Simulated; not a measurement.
# TmPd2Sn, a composed functional: a self-consistent calculation at fixed positions

Program: an electronic-structure code (development build), plane waves with its own PAW datasets. The cell is a known structure type with other elements put in, at an estimated volume. It was generated, and needn't be a real material.

## Input

Lengths are in Å, energies in eV and positions fractional. Keys for the starting density, mixing and convergence are left out.

```yaml
crystal:
  lattice:
    - [0.0, 3.27941, 3.27941]
    - [3.27941, 0.0, 3.27941]
    - [3.27941, 3.27941, 0.0]
  atoms:
    - { symbol: Tm, position: [0.5, 0.5, 0.5] }
    - { symbol: Pd, position: [0.25, 0.25, 0.25] }
    - { symbol: Pd, position: [0.75, 0.75, 0.75] }
    - { symbol: Sn, position: [0.0, 0.0, 0.0] }
kpoints:
  mp_grid: { grid: [5, 5, 5], shift: [0.0, 0.0, 0.0] }
magnetization:
  spin_polarized: false
scf:
  occupations: { method: fermi_dirac }
  lower_state_search: "off"
hamiltonian:
  pseudopotentials: { kind: paw }
  xc: { exchange: { slater: 0.13, pbe: 0.87 }, correlation: pbe }
basis:
  ecutwfc: 420
```

## Result

- Free energy: -32770.9892 eV per cell, -8192.7473 eV per atom (its zero depends on the PAW datasets)
- Energy extrapolated to zero smearing: -32770.7722 eV per cell
- Valence electrons: 73
- k-points at the start of the run: 10
- Spin: not polarised

Electrons near each atom are the smooth valence density's integral over a sphere (radii in Å: Tm 1.40, Pd 1.40, Sn 1.40). The spheres may overlap, only waves up to 11 Å⁻¹ are summed, and the values aren't ionic charges.

| Atom | Electrons |
|---|---|
| Tm 1 | 21.10 |
| Pd 2 | 17.44 |
| Pd 3 | 17.44 |
| Sn 4 | 12.32 |

Long-wave Fourier components of the smooth valence density, as its integral over the cell times exp(-iG·r), in electrons:

| h k l | d, Å | Re | Im |
|---|---|---|---|
| 0 0 1 | 3.787 | -8.04 | 0.00 |
| 0 1 0 | 3.787 | -8.04 | 0.00 |
| 1 0 0 | 3.787 | -8.04 | 0.00 |
| 1 1 1 | 3.787 | -8.04 | 0.00 |
| 0 1 1 | 3.279 | 0.41 | 0.00 |
| 1 0 1 | 3.279 | 0.41 | 0.00 |
| 1 1 0 | 3.279 | 0.41 | 0.00 |
| 1 2 1 | 2.319 | 37.5 | 0.00 |
| 2 1 1 | 2.319 | 37.5 | 0.00 |
| 0 1 -1 | 2.319 | 37.5 | 0.00 |
| 1 0 -1 | 2.319 | 37.5 | 0.00 |
| 1 1 2 | 2.319 | 37.5 | 0.00 |
| 1 -1 0 | 2.319 | 37.5 | 0.00 |
| 2 2 1 | 1.978 | -6.35 | 0.00 |

This state isn't known to be the ground state.
